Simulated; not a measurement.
# F6K2Ir, LDA with spin-orbit coupling: a self-consistent calculation at fixed positions

Program: an electronic-structure code (development build), plane waves with its own PAW datasets. The cell is strained, with displaced atoms. It was generated, and needn't be a real material.

## Input

Lengths are in Å, energies in eV and positions fractional. Keys for the starting density, mixing and convergence are left out.

```yaml
crystal:
  lattice:
    - [5.653638, -0.124173, -0.042245]
    - [-2.934356, 5.238224, -0.078308]
    - [-0.033939, -0.092238, 4.708776]
  atoms:
    - { symbol: F, position: [0.162092, 0.846453, 0.19582] }
    - { symbol: F, position: [0.168688, 0.322892, 0.22924] }
    - { symbol: F, position: [0.670035, 0.829475, 0.243959] }
    - { symbol: F, position: [0.82473, 0.174285, 0.769577] }
    - { symbol: F, position: [0.337186, 0.161039, 0.765432] }
    - { symbol: F, position: [0.830222, 0.68251, 0.786616] }
    - { symbol: K, position: [0.336276, 0.665599, 0.690301] }
    - { symbol: K, position: [0.667483, 0.327457, 0.284908] }
    - { symbol: Ir, position: [0.993459, 0.988659, 0.007961] }
kpoints:
  mp_grid: { grid: [4, 4, 4], shift: [0.5, 0.5, 0.0] }
magnetization:
  noncollinear: true
  spin_orbit: true
scf:
  occupations: { method: cold, width: 0.0461 }
hamiltonian:
  pseudopotentials: { kind: paw_fr }
  xc: lda
basis:
  ecutwfc: 420
```

## Result

- Free energy: -19451.5652 eV per cell, -2161.2850 eV per atom (its zero depends on the PAW datasets)
- Energy extrapolated to zero smearing: -19451.5629 eV per cell
- Valence electrons: 77
- k-points at the start of the run: 32
- Spin: spinor wavefunctions, with every site's spin moment under 0.01 μB

Electrons near each atom are the smooth valence density's integral over a sphere (radii in Å: F 0.96, K 1.40, Ir 1.40). The spheres may overlap, only waves up to 11 Å⁻¹ are summed, and the values aren't ionic charges.

| Atom | Electrons |
|---|---|
| F 1 | 6.77 |
| F 2 | 6.67 |
| F 3 | 6.67 |
| F 4 | 6.63 |
| F 5 | 6.64 |
| F 6 | 6.73 |
| K 7 | 7.81 |
| K 8 | 7.81 |
| Ir 9 | 16.58 |

Long-wave Fourier components of the smooth valence density, as the integral over the cell of the density times exp(-iG·r), in electrons:

| h k l | d, Å | Re | Im |
|---|---|---|---|
| 0 1 0 | 5.170 | 14.4 | 0.54 |
| 1 -1 0 | 5.050 | 14.0 | -0.96 |
| 1 0 0 | 4.870 | 12.4 | 1.08 |
| 0 0 1 | 4.706 | 15.2 | -0.70 |
| 0 1 -1 | 3.550 | 13.7 | 1.84 |
| 1 -1 1 | 3.451 | 13.2 | -4.81 |
| 1 0 -1 | 3.440 | 14.9 | 1.44 |
| 1 -1 -1 | 3.434 | 12.4 | -1.33 |
| 0 1 1 | 3.414 | 13.3 | 0.73 |
| 1 0 1 | 3.331 | 13.5 | -0.72 |
| 1 -2 0 | 3.000 | 9.10 | -4.71 |
| 1 1 0 | 2.887 | 8.33 | 0.96 |
| 2 -1 0 | 2.825 | 8.16 | -0.85 |
| 0 2 0 | 2.585 | -12.1 | 1.53 |

A later search on this cell and these settings reached a lower state, so the state above isn't the ground state.
